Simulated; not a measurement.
# K4Ag2Sb2, a composed functional: a self-consistent calculation at fixed positions

Program: an electronic-structure code (development build), plane waves with its own PAW datasets. The cell is strained, with displaced atoms. It was generated, and needn't be a real material.

## Input

Lengths are in Å, energies in eV and positions fractional. Keys for the starting density, mixing and convergence are left out.

```yaml
crystal:
  lattice:
    - [5.209929, 3.95075, -0.064783]
    - [5.432285, -4.230774, 0.005471]
    - [0.035678, 0.05322, -6.108145]
  atoms:
    - { symbol: K, position: [0.674754, 0.980267, 0.754267] }
    - { symbol: K, position: [0.318605, 0.020207, 0.26188] }
    - { symbol: K, position: [0.974353, 0.675128, 0.23839] }
    - { symbol: K, position: [0.025315, 0.319212, 0.742085] }
    - { symbol: Ag, position: [0.492527, 0.505933, 0.99402] }
    - { symbol: Ag, position: [0.492428, 0.499157, 0.49889] }
    - { symbol: Sb, position: [0.226949, 0.773069, 0.737048] }
    - { symbol: Sb, position: [0.75865, 0.239718, 0.253647] }
kpoints:
  mp_grid: { grid: [3, 3, 3], shift: [0.0, 0.0, 0.0] }
magnetization:
  spin_polarized: false
scf:
  occupations: { method: fermi_dirac }
  lower_state_search: "off"
hamiltonian:
  pseudopotentials: { kind: paw }
  xc:
    exchange: { pbe: { weight: 1.0, kappa: 0.901, mu: 0.2553 } }
    correlation: lyp
basis:
  ecutwfc: 420
```

## Result

- Free energy: -34460.3463 eV per cell, -4307.5433 eV per atom (its zero depends on the PAW datasets)
- Energy extrapolated to zero smearing: -34460.3459 eV per cell
- Valence electrons: 104
- k-points at the start of the run: 14
- Spin: not polarised

Electrons near each atom are the smooth valence density's integral over a sphere (radii in Å: K 1.40, Ag 1.40, Sb 1.40). The spheres may overlap, only waves up to 11 Å⁻¹ are summed, and the values aren't ionic charges.

| Atom | Electrons |
|---|---|
| K 1 | 7.85 |
| K 2 | 7.85 |
| K 3 | 7.84 |
| K 4 | 7.84 |
| Ag 5 | 18.08 |
| Ag 6 | 18.15 |
| Sb 7 | 13.24 |
| Sb 8 | 13.24 |

Long-wave Fourier components of the smooth valence density, as the integral over the cell of the density times exp(-iG·r), in electrons:

| h k l | d, Å | Re | Im |
|---|---|---|---|
| 0 1 0 | 6.653 | -23.4 | 0.30 |
| 1 0 0 | 6.317 | -23.4 | -1.63 |
| 0 0 1 | 6.107 | -1.56 | 0.51 |
| 1 1 0 | 5.315 | 42.3 | 0.86 |
| 0 1 -1 | 4.515 | 12.6 | 0.12 |
| 0 1 1 | 4.484 | -13.6 | 1.48 |
| 1 0 1 | 4.437 | 13.6 | 1.74 |
| 1 0 -1 | 4.346 | -13.1 | 1.08 |
| 1 -1 0 | 4.086 | 0.56 | 0.00 |
| 1 1 1 | 4.034 | -1.20 | 0.91 |
| 1 1 -1 | 3.986 | -0.92 | 0.11 |
| 1 -1 1 | 3.424 | -16.3 | 1.40 |
| 1 -1 -1 | 3.368 | 18.0 | -0.07 |
| 0 2 0 | 3.327 | 12.1 | 0.38 |

This state isn't known to be the ground state.
